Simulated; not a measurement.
# W4Zr2, a composed functional: a self-consistent calculation at fixed positions

Program: an electronic-structure code (development build), plane waves with its own PAW datasets. The cell is a slab in vacuum. It was generated, and needn't be a real material.

## Input

Lengths are in Å, energies in eV and positions fractional. Keys for the starting density, mixing and convergence are left out.

```yaml
crystal:
  lattice:
    - [5.406266, 0.0, 0.0]
    - [0.059017, -7.503666, 0.0]
    - [0.0, 0.0, 18.3615694]
  atoms:
    - { symbol: W, position: [0.680061, 0.029406, 0.53312507] }
    - { symbol: W, position: [0.369502, 0.740277, 0.46292339] }
    - { symbol: W, position: [0.131389, 0.03952, 0.5287084] }
    - { symbol: W, position: [0.835968, 0.287746, 0.46714124] }
    - { symbol: Zr, position: [0.397437, 0.369707, 0.52181026] }
    - { symbol: Zr, position: [0.789815, 0.629036, 0.53707661] }
kpoints:
  mp_grid: { grid: [4, 3, 1], shift: [0.5, 0.5, 0.0] }
magnetization:
  spin_polarized: false
scf:
  occupations: { method: fermi_dirac }
  lower_state_search: "off"
hamiltonian:
  pseudopotentials: { kind: paw }
  xc:
    exchange: { pbe: { weight: 1.0, kappa: 0.924, mu: 0.1184 } }
    correlation: pbesol
efield:
  axis: 3
  dipole_correction: true
  amplitude: 0.09
basis:
  ecutwfc: 420
```

## Result

- Free energy: -49232.8024 eV per cell, -8205.4671 eV per atom (its zero depends on the PAW datasets)
- Energy extrapolated to zero smearing: -49232.6040 eV per cell
- Valence electrons: 80
- k-points at the start of the run: 6
- Spin: not polarised

Electrons near each atom are the smooth valence density's integral over a sphere (radii in Å: W 1.40, Zr 1.40). The spheres may overlap, only waves up to 11 Å⁻¹ are summed, and the values aren't ionic charges.

| Atom | Electrons |
|---|---|
| W 1 | 12.49 |
| W 2 | 12.11 |
| W 3 | 12.36 |
| W 4 | 12.50 |
| Zr 5 | 10.10 |
| Zr 6 | 9.98 |

Long-wave Fourier components of the smooth valence density, as its integral over the cell times exp(-iG·r), in electrons:

| h k l | d, Å | Re | Im |
|---|---|---|---|
| 0 0 1 | 18.362 | -76.8 | 3.60 |
| 0 0 2 | 9.181 | 67.9 | -6.62 |
| 0 1 0 | 7.504 | 6.50 | -5.18 |
| 0 1 1 | 6.946 | -5.49 | 8.06 |
| 0 1 -1 | 6.946 | -6.96 | 2.27 |
| 0 0 3 | 6.120 | -55.3 | 8.73 |
| 0 1 2 | 5.810 | 4.11 | -10.4 |
| 0 1 -2 | 5.810 | 6.83 | 0.18 |
| 1 0 0 | 5.406 | -4.22 | 6.81 |
| 1 0 1 | 5.186 | 2.34 | -5.96 |
| 1 0 -1 | 5.186 | 5.81 | -6.97 |
| 0 1 3 | 4.743 | -2.63 | 12.0 |
| 0 1 -3 | 4.743 | -6.22 | -1.89 |
| 1 0 2 | 4.659 | -0.51 | 4.59 |

This state isn't known to be the ground state.
